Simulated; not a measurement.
# Nb2Br8, r2SCAN: a self-consistent calculation at fixed positions

Program: an electronic-structure code (development build), plane waves with its own PAW datasets. The cell is strained, with displaced atoms. It was generated, and needn't be a real material.

## Input

Lengths are in Å, energies in eV and positions fractional. Keys for the starting density, mixing and convergence are left out.

```yaml
crystal:
  lattice:
    - [-0.098699, 7.072663, 0.136319]
    - [4.13946, -3.504236, 4.696283]
    - [4.20225, 3.385888, -4.522737]
  atoms:
    - { symbol: Nb, position: [0.209482, 0.997897, 0.995008] }
    - { symbol: Nb, position: [0.761024, 0.99179, 0.009696] }
    - { symbol: Br, position: [0.226393, 0.268259, 0.810769] }
    - { symbol: Br, position: [0.809129, 0.737557, 0.15238] }
    - { symbol: Br, position: [0.271818, 0.713831, 0.651921] }
    - { symbol: Br, position: [0.204138, 0.250125, 0.309062] }
    - { symbol: Br, position: [0.708096, 0.245605, 0.26487] }
    - { symbol: Br, position: [0.774574, 0.771806, 0.710504] }
    - { symbol: Br, position: [0.674704, 0.238528, 0.83411] }
    - { symbol: Br, position: [0.326679, 0.734527, 0.124456] }
kpoints:
  mp_grid: { grid: [3, 3, 3], shift: [0.5, 0.5, 0.0] }
magnetization:
  spin_polarized: false
scf:
  occupations: { method: fermi_dirac }
  lower_state_search: "off"
hamiltonian:
  pseudopotentials: { kind: paw }
  xc: r2scan
basis:
  ecutwfc: 500
```

## Result

- Free energy: -31478.2028 eV per cell, -3147.8203 eV per atom (its zero depends on the PAW datasets)
- Energy extrapolated to zero smearing: -31478.2001 eV per cell
- Valence electrons: 82
- k-points at the start of the run: 14
- Spin: not polarised

Electrons near each atom are the smooth valence density's integral over a sphere (radii in Å: Nb 1.40, Br 1.40). The spheres may overlap, only waves up to 11 Å⁻¹ are summed, and the values aren't ionic charges.

| Atom | Electrons |
|---|---|
| Nb 1 | 11.21 |
| Nb 2 | 11.75 |
| Br 3 | 6.12 |
| Br 4 | 6.24 |
| Br 5 | 6.09 |
| Br 6 | 6.16 |
| Br 7 | 6.38 |
| Br 8 | 6.35 |
| Br 9 | 6.13 |
| Br 10 | 6.15 |

Long-wave Fourier components of the smooth valence density, as the integral over the cell of the density times exp(-iG·r), in electrons:

| h k l | d, Å | Re | Im |
|---|---|---|---|
| 0 1 0 | 6.238 | 20.0 | 0.56 |
| 0 0 1 | 6.211 | 26.4 | 0.55 |
| 1 0 0 | 5.747 | 1.34 | -0.03 |
| 1 -1 1 | 5.535 | 3.34 | 0.13 |
| 1 -1 0 | 5.467 | 4.41 | 2.33 |
| 1 0 1 | 5.319 | 3.44 | 2.41 |
| 0 1 -1 | 4.676 | 20.6 | 1.06 |
| 0 1 1 | 4.170 | 15.7 | 0.43 |
| 1 0 -1 | 3.603 | -0.08 | 3.21 |
| 1 1 0 | 3.569 | 1.86 | 3.28 |
| 2 -1 1 | 3.533 | -14.1 | -5.26 |
| 1 -2 1 | 3.506 | 3.61 | 0.07 |
| 1 -1 2 | 3.457 | 2.87 | 3.07 |
| 1 -1 -1 | 3.408 | 2.09 | -1.39 |

This state isn't known to be the ground state.
